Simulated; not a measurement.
# Lu2Cu2Si6, HSE06: a self-consistent calculation at fixed positions

Program: an electronic-structure code (development build), plane waves with its own PAW datasets. The cell is a known structure type with other elements put in, at an estimated volume. It was generated, and needn't be a real material.

## Input

Lengths are in Å, energies in eV and positions fractional. Keys for the starting density, mixing and convergence are left out.

```yaml
crystal:
  lattice:
    - [0.0, 4.132515, 0.0]
    - [5.803146, -2.066258, 0.0]
    - [2.937998, 0.0, -7.720535]
  atoms:
    - { symbol: Lu, position: [0.0, 0.0, 0.5] }
    - { symbol: Lu, position: [0.0, 0.0, 0.0] }
    - { symbol: Cu, position: [0.3893, 0.7786, 0.8058] }
    - { symbol: Cu, position: [0.6107, 0.2214, 0.1942] }
    - { symbol: Si, position: [0.7504, 0.5008, 0.875] }
    - { symbol: Si, position: [0.2496, 0.4992, 0.125] }
    - { symbol: Si, position: [0.25, 0.5, 0.6249] }
    - { symbol: Si, position: [0.75, 0.5, 0.3751] }
    - { symbol: Si, position: [0.389, 0.778, 0.3053] }
    - { symbol: Si, position: [0.611, 0.222, 0.6947] }
kpoints:
  mp_grid: { grid: [3, 2, 2], shift: [0, 0, 0] }
magnetization:
  spin_polarized: false
scf:
  occupations: { method: cold, width: 0.0105 }
hamiltonian:
  pseudopotentials: { kind: paw }
  xc: hse06
basis:
  ecutwfc: 420
```

## Result

The hybrid ran on the mesh above. Its free energy and density were then corrected to a 5×4×3 mesh, by adding the change that a PBE run showed between the two meshes.

- Free energy: -46530.7930 eV per cell, -4653.0793 eV per atom (its zero depends on the PAW datasets)
- Valence electrons: 112
- k-points at the start of the run: 8
- Spin: not polarised

Electrons near each atom are the smooth valence density's integral over a sphere (radii in Å: Lu 1.40, Cu 1.40, Si 1.40). The spheres may overlap, only waves up to 11 Å⁻¹ are summed, and the values aren't ionic charges.

| Atom | Electrons |
|---|---|
| Lu 1 | 22.69 |
| Lu 2 | 22.71 |
| Cu 3 | 18.74 |
| Cu 4 | 18.74 |
| Si 5 | 3.21 |
| Si 6 | 3.21 |
| Si 7 | 3.28 |
| Si 8 | 3.28 |
| Si 9 | 3.42 |
| Si 10 | 3.42 |

Long-wave Fourier components of the smooth valence density, as its integral over the cell times exp(-iG·r), in electrons:

| h k l | d, Å | Re | Im |
|---|---|---|---|
| 0 0 1 | 7.721 | 10.2 | 0.00 |
| 0 1 1 | 5.441 | -25.3 | 0.00 |
| 0 1 0 | 5.424 | 39.7 | 0.00 |
| 1 0 0 | 3.862 | 11.2 | 0.00 |
| 1 -1 0 | 3.862 | 11.2 | 0.00 |
| 0 0 2 | 3.860 | 11.3 | 0.00 |
| 0 1 2 | 3.860 | 11.0 | 0.00 |
| 0 1 -1 | 3.842 | 28.0 | 0.00 |
| 1 0 1 | 3.643 | 9.50 | 0.00 |
| 1 -1 -1 | 3.643 | 9.49 | 0.00 |
| 1 0 -1 | 3.291 | -24.0 | 0.00 |
| 1 -1 1 | 3.291 | -23.9 | 0.00 |
| 1 0 2 | 2.921 | 60.5 | 0.00 |
| 1 -1 -2 | 2.921 | 60.6 | 0.00 |

This state isn't known to be the ground state.
